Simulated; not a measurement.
# In2Au2La4, a composed functional: a self-consistent calculation at fixed positions

Program: an electronic-structure code (development build), plane waves with its own PAW datasets. The cell is a known structure type with other elements put in, at an estimated volume. It was generated, and needn't be a real material.

## Input

Lengths are in Å, energies in eV and positions fractional. Keys for the starting density, mixing and convergence are left out.

```yaml
crystal:
  lattice:
    - [4.951937, 4.035623, 0.0]
    - [4.951937, -4.035623, 0.0]
    - [0.0, 0.0, -6.23435]
  atoms:
    - { symbol: In, position: [0.2076, 0.7924, 0.75] }
    - { symbol: In, position: [0.7924, 0.2076, 0.25] }
    - { symbol: Au, position: [0.5, 0.5, 0.0] }
    - { symbol: Au, position: [0.5, 0.5, 0.5] }
    - { symbol: La, position: [0.6614, 0.9836, 0.75] }
    - { symbol: La, position: [0.3386, 0.0164, 0.25] }
    - { symbol: La, position: [0.9836, 0.6614, 0.25] }
    - { symbol: La, position: [0.0164, 0.3386, 0.75] }
kpoints:
  mp_grid: { grid: [3, 3, 3], shift: [0.0, 0.0, 0.5] }
magnetization:
  spin_polarized: false
scf:
  occupations: { method: fermi_dirac }
  lower_state_search: "off"
hamiltonian:
  pseudopotentials: { kind: paw }
  xc: { exchange: rpbe, correlation: lyp }
basis:
  ecutwfc: 420
```

## Result

- Free energy: -62524.4145 eV per cell, -7815.5518 eV per atom (its zero depends on the PAW datasets)
- Energy extrapolated to zero smearing: -62524.2385 eV per cell
- Valence electrons: 108
- k-points at the start of the run: 8
- Spin: not polarised

Electrons near each atom are the smooth valence density's integral over a sphere (radii in Å: In 1.40, Au 1.40, La 1.40). The spheres may overlap, only waves up to 11 Å⁻¹ are summed, and the values aren't ionic charges.

| Atom | Electrons |
|---|---|
| In 1 | 11.57 |
| In 2 | 11.57 |
| Au 3 | 17.78 |
| Au 4 | 17.78 |
| La 5 | 8.20 |
| La 6 | 8.20 |
| La 7 | 8.20 |
| La 8 | 8.20 |

Long-wave Fourier components of the smooth valence density, as its integral over the cell times exp(-iG·r), in electrons:

| h k l | d, Å | Re | Im |
|---|---|---|---|
| 0 1 0 | 6.257 | -20.0 | 0.00 |
| 1 0 0 | 6.257 | -20.0 | 0.00 |
| 1 1 0 | 4.952 | 34.8 | 0.00 |
| 0 1 1 | 4.416 | -9.43 | 0.00 |
| 0 1 -1 | 4.416 | 9.43 | 0.00 |
| 1 0 1 | 4.416 | 9.43 | 0.00 |
| 1 0 -1 | 4.416 | -9.43 | 0.00 |
| 1 -1 0 | 4.036 | 2.26 | 0.00 |
| 1 -1 1 | 3.388 | -8.44 | 0.00 |
| 1 -1 -1 | 3.388 | 8.44 | 0.00 |
| 0 2 0 | 3.128 | 15.5 | 0.00 |
| 2 0 0 | 3.128 | 15.5 | 0.00 |
| 0 0 2 | 3.117 | -8.14 | 0.00 |
| 1 2 0 | 3.056 | -28.3 | 0.00 |

This state isn't known to be the ground state.
